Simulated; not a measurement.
# Ag2InLu, a composed functional: a self-consistent calculation at fixed positions

Program: an electronic-structure code (development build), plane waves with its own PAW datasets. The cell is a known structure type with other elements put in, at an estimated volume. It was generated, and needn't be a real material.

## Input

Lengths are in Å, energies in eV and positions fractional. Keys for the starting density, mixing and convergence are left out.

```yaml
crystal:
  lattice:
    - [0.0, 3.406873, 3.406873]
    - [3.406873, 0.0, 3.406873]
    - [3.406873, 3.406873, 0.0]
  atoms:
    - { symbol: Ag, position: [0.25, 0.25, 0.25] }
    - { symbol: Ag, position: [0.75, 0.75, 0.75] }
    - { symbol: In, position: [0.0, 0.0, 0.0] }
    - { symbol: Lu, position: [0.5, 0.5, 0.5] }
kpoints:
  mp_grid: { grid: [3, 3, 3], shift: [0, 0, 0] }
magnetization:
  spin_polarized: false
scf:
  occupations: { method: gaussian, width: 0.0972 }
hamiltonian:
  pseudopotentials: { kind: paw }
  xc:
    exchange: pbe
    correlation: pbe
    exx: { coeff: 0.335, omega: 0.288 }
basis:
  ecutwfc: 420
```

## Result

The hybrid ran on the mesh above. Its free energy and density were then corrected to a 5×5×5 mesh, by adding the change that a PBE run showed between the two meshes.

- Free energy: -35526.4306 eV per cell, -8881.6077 eV per atom (its zero depends on the PAW datasets)
- Valence electrons: 76
- k-points at the start of the run: 4
- Spin: not polarised

Electrons near each atom are the smooth valence density's integral over a sphere (radii in Å: Ag 1.40, In 1.40, Lu 1.40). The spheres may overlap, only waves up to 11 Å⁻¹ are summed, and the values aren't ionic charges.

| Atom | Electrons |
|---|---|
| Ag 1 | 18.21 |
| Ag 2 | 18.21 |
| In 3 | 11.53 |
| Lu 4 | 22.84 |

Long-wave Fourier components of the smooth valence density, as its integral over the cell times exp(-iG·r), in electrons:

| h k l | d, Å | Re | Im |
|---|---|---|---|
| 0 1 0 | 3.934 | -10.3 | 0.00 |
| 1 0 0 | 3.934 | -10.3 | 0.00 |
| 1 1 1 | 3.934 | -10.3 | 0.00 |
| 0 0 1 | 3.934 | -10.3 | 0.00 |
| 0 1 1 | 3.407 | -0.80 | 0.00 |
| 1 0 1 | 3.407 | -0.80 | 0.00 |
| 1 1 0 | 3.407 | -0.80 | 0.00 |
| 0 1 -1 | 2.409 | 41.6 | 0.00 |
| 1 0 -1 | 2.409 | 41.6 | 0.00 |
| 1 1 2 | 2.409 | 41.6 | 0.00 |
| 1 2 1 | 2.409 | 41.6 | 0.00 |
| 1 -1 0 | 2.409 | 41.6 | 0.00 |
| 2 1 1 | 2.409 | 41.6 | 0.00 |
| 0 1 2 | 2.054 | -8.01 | 0.00 |

This state isn't known to be the ground state.
